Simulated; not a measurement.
# Rb2Cr2Cl5Br, PBE: a self-consistent calculation at fixed positions

Program: an electronic-structure code (development build), plane waves with its own PAW datasets. The cell is a crystal's, with a point defect. It was generated, and needn't be a real material.

## Input

Lengths are in Å, energies in eV and positions fractional. Keys for the starting density, mixing and convergence are left out.

```yaml
crystal:
  lattice:
    - [3.739916, 6.498925, 0.007552]
    - [-3.73685, 6.497155, 0.00979]
    - [-0.001919, 0.008588, 6.426271]
  atoms:
    - { symbol: Rb, position: [0.33461, 0.334577, 0.742285] }
    - { symbol: Rb, position: [0.670394, 0.662345, 0.254285] }
    - { symbol: Cr, position: [0.99378, 0.011329, 0.991746] }
    - { symbol: Cr, position: [0.998461, 0.009587, 0.518461] }
    - { symbol: Cl, position: [0.15947, 0.67509, 0.25929] }
    - { symbol: Cl, position: [0.317771, 0.853643, 0.781138] }
    - { symbol: Cl, position: [0.146981, 0.133816, 0.299601] }
    - { symbol: Cl, position: [0.863131, 0.293676, 0.770862] }
    - { symbol: Br, position: [0.668171, 0.144367, 0.261891] }
    - { symbol: Cl, position: [0.843566, 0.833176, 0.786771] }
kpoints:
  mp_grid: { grid: [3, 3, 3], shift: [0.5, 0.5, 0.0] }
magnetization:
  spin_polarized: false
scf:
  occupations: { method: fermi_dirac }
  lower_state_search: "off"
hamiltonian:
  pseudopotentials: { kind: paw }
  xc: pbe
basis:
  ecutwfc: 420
```

## Result

- Free energy: -21480.2024 eV per cell, -2148.0202 eV per atom (its zero depends on the PAW datasets)
- Energy extrapolated to zero smearing: -21479.9407 eV per cell
- Valence electrons: 88
- k-points at the start of the run: 14
- Spin: not polarised

Electrons near each atom are the smooth valence density's integral over a sphere (radii in Å: Rb 1.40, Cr 1.40, Cl 1.28, Br 1.40). The spheres may overlap, only waves up to 11 Å⁻¹ are summed, and the values aren't ionic charges.

| Atom | Electrons |
|---|---|
| Rb 1 | 7.42 |
| Rb 2 | 7.42 |
| Cr 3 | 13.01 |
| Cr 4 | 13.03 |
| Cl 5 | 6.16 |
| Cl 6 | 6.19 |
| Cl 7 | 6.25 |
| Cl 8 | 6.25 |
| Br 9 | 6.07 |
| Cl 10 | 6.18 |

Long-wave Fourier components of the smooth valence density, as its integral over the cell times exp(-iG·r), in electrons:

| h k l | d, Å | Re | Im |
|---|---|---|---|
| 1 1 0 | 6.498 | 25.7 | -1.22 |
| 1 0 0 | 6.482 | 26.9 | -0.08 |
| 0 1 0 | 6.479 | 27.6 | -1.08 |
| 0 0 1 | 6.426 | 0.24 | 2.32 |
| 1 1 1 | 4.575 | -1.48 | 2.15 |
| 0 1 1 | 4.567 | 4.36 | 4.88 |
| 1 0 1 | 4.566 | 2.82 | 4.68 |
| 1 1 -1 | 4.563 | 2.76 | -0.78 |
| 1 0 -1 | 4.562 | -2.81 | -0.10 |
| 0 1 -1 | 4.559 | -4.03 | -0.02 |
| 2 1 0 | 3.749 | 23.4 | -3.20 |
| 1 2 0 | 3.748 | 22.4 | -5.12 |
| 1 -1 0 | 3.738 | 23.4 | 2.09 |
| 2 2 0 | 3.249 | 0.94 | -4.41 |

This state isn't known to be the ground state.
